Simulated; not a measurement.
# Ba2Zn2P2F2, HSE06: a self-consistent calculation at fixed positions

Program: an electronic-structure code (development build), plane waves with its own PAW datasets. The cell is strained, with displaced atoms. It was generated, and needn't be a real material.

## Input

Lengths are in Å, energies in eV and positions fractional. Keys for the starting density, mixing and convergence are left out.

```yaml
crystal:
  lattice:
    - [4.177019, -0.012834, 0.005347]
    - [-0.012834, 4.166144, -0.025142]
    - [0.012167, -0.057208, 9.574533]
  atoms:
    - { symbol: Ba, position: [0.27407, 0.227185, 0.335662] }
    - { symbol: Ba, position: [0.715727, 0.680796, 0.67252] }
    - { symbol: Zn, position: [0.262632, 0.78949, 0.041573] }
    - { symbol: Zn, position: [0.742377, 0.223417, 0.04535] }
    - { symbol: P, position: [0.712686, 0.753505, 0.175336] }
    - { symbol: P, position: [0.164499, 0.234407, 0.837041] }
    - { symbol: F, position: [0.21104, 0.736543, 0.501891] }
    - { symbol: F, position: [0.677918, 0.15557, 0.501053] }
kpoints:
  mp_grid: { grid: [3, 3, 1], shift: [0, 0, 0] }
magnetization:
  spin_polarized: false
scf:
  occupations: { method: gaussian, width: 0.1712 }
hamiltonian:
  pseudopotentials: { kind: paw }
  xc: hse06
basis:
  ecutwfc: 420
```

## Result

The hybrid ran on the mesh above. Its free energy and density were then corrected to a 4×4×2 mesh, by adding the change that a PBE run showed between the two meshes.

- Free energy: -21683.6900 eV per cell, -2710.4612 eV per atom (its zero depends on the PAW datasets)
- Valence electrons: 68
- k-points at the start of the run: 5
- Spin: not polarised

Electrons near each atom are the smooth valence density's integral over a sphere (radii in Å: Ba 1.40, Zn 1.40, P 1.39, F 0.96). The spheres may overlap, only waves up to 11 Å⁻¹ are summed, and the values aren't ionic charges.

| Atom | Electrons |
|---|---|
| Ba 1 | 7.43 |
| Ba 2 | 7.37 |
| Zn 3 | 11.23 |
| Zn 4 | 11.25 |
| P 5 | 4.70 |
| P 6 | 4.33 |
| F 7 | 6.75 |
| F 8 | 6.76 |

Long-wave Fourier components of the smooth valence density, as its integral over the cell times exp(-iG·r), in electrons:

| h k l | d, Å | Re | Im |
|---|---|---|---|
| 0 0 1 | 9.574 | 4.19 | -5.90 |
| 0 0 2 | 4.787 | 20.2 | -10.0 |
| 1 0 0 | 4.177 | -3.62 | -0.16 |
| 0 1 0 | 4.166 | 5.90 | 0.48 |
| 0 1 -1 | 3.837 | 5.20 | 2.37 |
| 1 0 1 | 3.832 | -2.39 | 2.47 |
| 1 0 -1 | 3.825 | 5.14 | -1.25 |
| 0 1 1 | 3.803 | -2.00 | -4.26 |
| 0 0 3 | 3.191 | 3.81 | -12.4 |
| 0 1 -2 | 3.161 | -2.91 | 0.56 |
| 1 0 2 | 3.151 | 8.23 | 0.79 |
| 1 0 -2 | 3.143 | -11.2 | -3.34 |
| 0 1 2 | 3.124 | 15.2 | 0.60 |
| 1 -1 0 | 2.959 | -17.7 | -0.97 |

This state isn't known to be the ground state.
